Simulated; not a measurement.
# HCl, a composed functional: a self-consistent calculation at fixed positions

Program: an electronic-structure code (development build), plane waves with its own PAW datasets. The cell matches entry 1010388 of the Crystallography Open Database, at 0.970 times its volume per atom.

## Input

Lengths are in Å, energies in eV and positions fractional. Keys for the starting density, mixing and convergence are left out.

```yaml
crystal:
  lattice:
    - [0.0, 2.64811206, 2.82630278]
    - [2.48972031, 0.0, 2.82630278]
    - [2.48972031, 2.64811206, 0.0]
  atoms:
    - { symbol: H, position: [0.0, 0.0, 0.0] }
    - { symbol: Cl, position: [0.5, 0.5, 0.5] }
kpoints:
  mp_grid: { grid: [6, 6, 6], shift: [0.0, 0.5, 0.5] }
magnetization:
  spin_polarized: false
scf:
  occupations: { method: gaussian, width: 0.0125 }
  lower_state_search: "off"
hamiltonian:
  pseudopotentials: { kind: paw }
  xc:
    exchange: { pbe: { weight: 1.0, kappa: 1.192, mu: 0.1759 } }
    correlation: lyp
basis:
  ecutwfc: 420
```

## Result

- Free energy: -1086.6340 eV per cell, -543.3170 eV per atom (its zero depends on the PAW datasets)
- Energy extrapolated to zero smearing: -1086.6340 eV per cell
- Valence electrons: 8
- k-points at the start of the run: 42
- Spin: not polarised

Electrons near each atom are the smooth valence density's integral over a sphere (radii in Å: H 0.66, Cl 1.28). The spheres may overlap, only waves up to 11 Å⁻¹ are summed, and the values aren't ionic charges.

| Atom | Electrons |
|---|---|
| H 1 | 0.32 |
| Cl 2 | 5.95 |

Long-wave Fourier components of the smooth valence density, as its integral over the cell times exp(-iG·r), in electrons:

| h k l | d, Å | Re | Im |
|---|---|---|---|
| 0 0 1 | 3.053 | -3.09 | 0.00 |
| 0 1 0 | 3.053 | -3.09 | 0.00 |
| 1 0 0 | 3.053 | -3.09 | 0.00 |
| 1 1 1 | 3.053 | -3.09 | 0.00 |
| 1 1 0 | 2.826 | 3.50 | 0.00 |
| 1 0 1 | 2.648 | 3.16 | 0.00 |
| 0 1 1 | 2.490 | 2.84 | 0.00 |
| 0 1 -1 | 1.932 | 1.40 | 0.00 |
| 2 1 1 | 1.932 | 1.40 | 0.00 |
| 1 0 -1 | 1.868 | 1.25 | 0.00 |
| 1 2 1 | 1.868 | 1.25 | 0.00 |
| 1 1 2 | 1.814 | 1.12 | 0.00 |
| 1 -1 0 | 1.814 | 1.12 | 0.00 |
| 1 1 -1 | 1.672 | -0.41 | 0.00 |

This state isn't known to be the ground state.
